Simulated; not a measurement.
# F4Sn8, PBE with spin-orbit coupling: a self-consistent calculation at fixed positions

Program: an electronic-structure code (development build), plane waves with its own PAW datasets. The cell is a known structure type with other elements put in, then strained and with its atoms displaced. It was generated, and needn't be a real material.

## Input

Lengths are in Å, energies in eV and positions fractional. Keys for the starting density, mixing and convergence are left out.

```yaml
crystal:
  lattice:
    - [6.062732, 0.008673, 0.069239]
    - [0.00618, 4.340754, -0.026017]
    - [0.114561, -0.060414, 10.010374]
  atoms:
    - { symbol: F, position: [0.407516, 0.277466, 0.526693] }
    - { symbol: F, position: [0.046119, 0.690214, 0.016126] }
    - { symbol: F, position: [0.902467, 0.266505, 0.976046] }
    - { symbol: F, position: [0.604326, 0.766316, 0.481206] }
    - { symbol: Sn, position: [0.394785, 0.254595, 0.866253] }
    - { symbol: Sn, position: [0.089901, 0.766573, 0.348561] }
    - { symbol: Sn, position: [0.915412, 0.262883, 0.650568] }
    - { symbol: Sn, position: [0.609796, 0.761055, 0.138424] }
    - { symbol: Sn, position: [0.262414, 0.229502, 0.100808] }
    - { symbol: Sn, position: [0.303962, 0.746973, 0.590871] }
    - { symbol: Sn, position: [0.737111, 0.276162, 0.416574] }
    - { symbol: Sn, position: [0.794032, 0.727996, 0.926403] }
kpoints:
  mp_grid: { grid: [3, 4, 2], shift: [0.5, 0.5, 0.0] }
magnetization:
  noncollinear: true
  spin_orbit: true
scf:
  occupations: { method: fermi_dirac }
hamiltonian:
  pseudopotentials: { kind: paw_fr }
  xc: pbe
basis:
  ecutwfc: 420
```

## Result

- Free energy: -51438.2161 eV per cell, -4286.5180 eV per atom (its zero depends on the PAW datasets)
- Energy extrapolated to zero smearing: -51438.1185 eV per cell
- Valence electrons: 140
- k-points at the start of the run: 12
- Spin: spinor wavefunctions, with every site's spin moment under 0.01 μB

Electrons near each atom are the smooth valence density's integral over a sphere (radii in Å: F 0.96, Sn 1.40). The spheres may overlap, only waves up to 11 Å⁻¹ are summed, and the values aren't ionic charges.

| Atom | Electrons |
|---|---|
| F 1 | 6.71 |
| F 2 | 6.84 |
| F 3 | 6.71 |
| F 4 | 6.72 |
| Sn 5 | 12.24 |
| Sn 6 | 12.17 |
| Sn 7 | 12.20 |
| Sn 8 | 12.38 |
| Sn 9 | 12.28 |
| Sn 10 | 12.21 |
| Sn 11 | 12.21 |
| Sn 12 | 12.84 |

Long-wave Fourier components of the smooth valence density, as its integral over the cell times exp(-iG·r), in electrons:

| h k l | d, Å | Re | Im |
|---|---|---|---|
| 0 0 1 | 10.008 | 1.92 | -1.04 |
| 1 0 0 | 6.061 | 0.14 | 2.46 |
| 1 0 1 | 5.238 | 6.02 | 1.80 |
| 1 0 -1 | 5.133 | 3.53 | 1.12 |
| 0 0 2 | 5.004 | 34.4 | -2.22 |
| 0 1 0 | 4.340 | -4.66 | -0.32 |
| 0 1 -1 | 4.000 | -14.7 | 3.36 |
| 0 1 1 | 3.965 | 12.8 | -2.64 |
| 1 0 2 | 3.903 | -17.9 | 11.2 |
| 1 0 -2 | 3.816 | 12.5 | 0.04 |
| 1 1 0 | 3.534 | -6.49 | -1.42 |
| 1 -1 0 | 3.524 | 1.34 | -4.35 |
| 1 -1 1 | 3.348 | 23.2 | -8.05 |
| 1 1 1 | 3.336 | -31.9 | 5.97 |

This state isn't known to be the ground state.
